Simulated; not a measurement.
# Se4TiZr, PBEsol with spin-orbit coupling: a self-consistent calculation at fixed positions

Program: an electronic-structure code (development build), plane waves with its own PAW datasets. The cell is strained, with displaced atoms. It was generated, and needn't be a real material.

## Input

Lengths are in Å, energies in eV and positions fractional. Keys for the starting density, mixing and convergence are left out.

```yaml
crystal:
  lattice:
    - [6.007729, 0.050818, -0.018153]
    - [0.030566, 3.621632, 0.063472]
    - [-0.01845, 0.107257, 6.060314]
  atoms:
    - { symbol: Se, position: [0.250486, 0.063454, 0.31691] }
    - { symbol: Se, position: [0.774462, 0.026699, 0.639615] }
    - { symbol: Ti, position: [0.967283, 0.944897, 0.007381], spin: 1, spin_axis: [-0.00304, 0.0177, 0.99984] }
    - { symbol: Se, position: [0.298525, 0.517122, 0.850025] }
    - { symbol: Se, position: [0.741902, 0.520026, 0.160809] }
    - { symbol: Zr, position: [0.027365, 0.506049, 0.48343] }
kpoints:
  mp_grid: { grid: [3, 5, 3], shift: [0.0, 0.5, 0.0] }
magnetization:
  noncollinear: true
  spin_orbit: true
scf:
  occupations: { method: methfessel_paxton, width: 0.1053 }
hamiltonian:
  pseudopotentials: { kind: paw_fr }
  xc: pbesol
basis:
  ecutwfc: 420
```

## Result

- Free energy: -28306.7377 eV per cell, -4717.7896 eV per atom (its zero depends on the PAW datasets)
- Energy extrapolated to zero smearing: -28306.7381 eV per cell
- Valence electrons: 88
- k-points at the start of the run: 45
- Spin: spinor wavefunctions, with every site's spin moment under 0.01 μB

Electrons near each atom are the smooth valence density's integral over a sphere (radii in Å: Se 1.40, Ti 1.40, Zr 1.40). The spheres may overlap, only waves up to 11 Å⁻¹ are summed, and the values aren't ionic charges.

| Atom | Electrons |
|---|---|
| Se 1 | 15.29 |
| Se 2 | 15.21 |
| Ti 3 | 11.03 |
| Se 4 | 14.91 |
| Se 5 | 15.23 |
| Zr 6 | 10.40 |

Long-wave Fourier components of the smooth valence density, as its integral over the cell times exp(-iG·r), in electrons:

| h k l | d, Å | Re | Im |
|---|---|---|---|
| 0 0 1 | 6.057 | 1.61 | -4.05 |
| 1 0 0 | 6.007 | 16.8 | 0.86 |
| 1 0 -1 | 4.279 | -2.26 | 2.22 |
| 1 0 1 | 4.252 | -3.82 | -2.38 |
| 0 1 0 | 3.619 | -0.28 | -0.79 |
| 0 1 1 | 3.156 | -12.7 | 6.66 |
| 1 1 0 | 3.124 | 3.07 | 4.56 |
| 1 -1 0 | 3.077 | 9.55 | 0.58 |
| 0 1 -1 | 3.060 | -8.35 | 6.89 |
| 0 0 2 | 3.029 | -4.38 | -1.52 |
| 2 0 0 | 3.003 | -28.9 | 9.42 |
| 1 1 1 | 2.808 | -20.0 | 10.8 |
| 1 -1 -1 | 2.781 | 46.0 | -0.46 |
| 1 1 -1 | 2.746 | 44.4 | -10.2 |

This state isn't known to be the ground state.
